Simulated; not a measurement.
# TiRb2Cl6, r2SCAN: a self-consistent calculation at fixed positions

Program: an electronic-structure code (development build), plane waves with its own PAW datasets. The cell is a known structure type with other elements put in, at an estimated volume. It was generated, and needn't be a real material.

## Input

Lengths are in Å, energies in eV and positions fractional. Keys for the starting density, mixing and convergence are left out.

```yaml
crystal:
  lattice:
    - [0.0, 5.040769, 5.040769]
    - [5.040769, 0.0, 5.040769]
    - [5.040769, 5.040769, 0.0]
  atoms:
    - { symbol: Ti, position: [0.0, 0.0, 0.0] }
    - { symbol: Rb, position: [0.25, 0.25, 0.25] }
    - { symbol: Rb, position: [0.75, 0.75, 0.75] }
    - { symbol: Cl, position: [0.77, 0.23, 0.23] }
    - { symbol: Cl, position: [0.23, 0.77, 0.23] }
    - { symbol: Cl, position: [0.23, 0.77, 0.77] }
    - { symbol: Cl, position: [0.77, 0.23, 0.77] }
    - { symbol: Cl, position: [0.23, 0.23, 0.77] }
    - { symbol: Cl, position: [0.77, 0.77, 0.23] }
kpoints:
  mp_grid: { grid: [3, 3, 3], shift: [0.0, 0.0, 0.0] }
magnetization:
  spin_polarized: false
scf:
  occupations: { method: fermi_dirac }
  lower_state_search: "off"
hamiltonian:
  pseudopotentials: { kind: paw }
  xc: r2scan
basis:
  ecutwfc: 500
```

## Result

- Free energy: -15580.4954 eV per cell, -1731.1662 eV per atom (its zero depends on the PAW datasets)
- Energy extrapolated to zero smearing: -15580.4954 eV per cell
- Valence electrons: 72
- k-points at the start of the run: 4
- Spin: not polarised

Electrons near each atom are the smooth valence density's integral over a sphere (radii in Å: Ti 1.40, Rb 1.40, Cl 1.28). The spheres may overlap, only waves up to 11 Å⁻¹ are summed, and the values aren't ionic charges.

| Atom | Electrons |
|---|---|
| Ti 1 | 11.14 |
| Rb 2 | 7.44 |
| Rb 3 | 7.44 |
| Cl 4 | 6.26 |
| Cl 5 | 6.26 |
| Cl 6 | 6.26 |
| Cl 7 | 6.26 |
| Cl 8 | 6.26 |
| Cl 9 | 6.26 |

Long-wave Fourier components of the smooth valence density, as its integral over the cell times exp(-iG·r), in electrons:

| h k l | d, Å | Re | Im |
|---|---|---|---|
| 0 0 1 | 5.821 | 14.4 | 0.00 |
| 0 1 0 | 5.821 | 14.4 | 0.00 |
| 1 0 0 | 5.821 | 14.4 | 0.00 |
| 1 1 1 | 5.821 | 14.4 | 0.00 |
| 0 1 1 | 5.041 | 8.00 | 0.00 |
| 1 0 1 | 5.041 | 8.00 | 0.00 |
| 1 1 0 | 5.041 | 8.00 | 0.00 |
| 0 1 -1 | 3.564 | 9.93 | 0.00 |
| 1 0 -1 | 3.564 | 9.93 | 0.00 |
| 1 1 2 | 3.564 | 9.93 | 0.00 |
| 1 2 1 | 3.564 | 9.93 | 0.00 |
| 1 -1 0 | 3.564 | 9.93 | 0.00 |
| 2 1 1 | 3.564 | 9.93 | 0.00 |
| 0 1 2 | 3.040 | 6.29 | 0.00 |

This state isn't known to be the ground state.
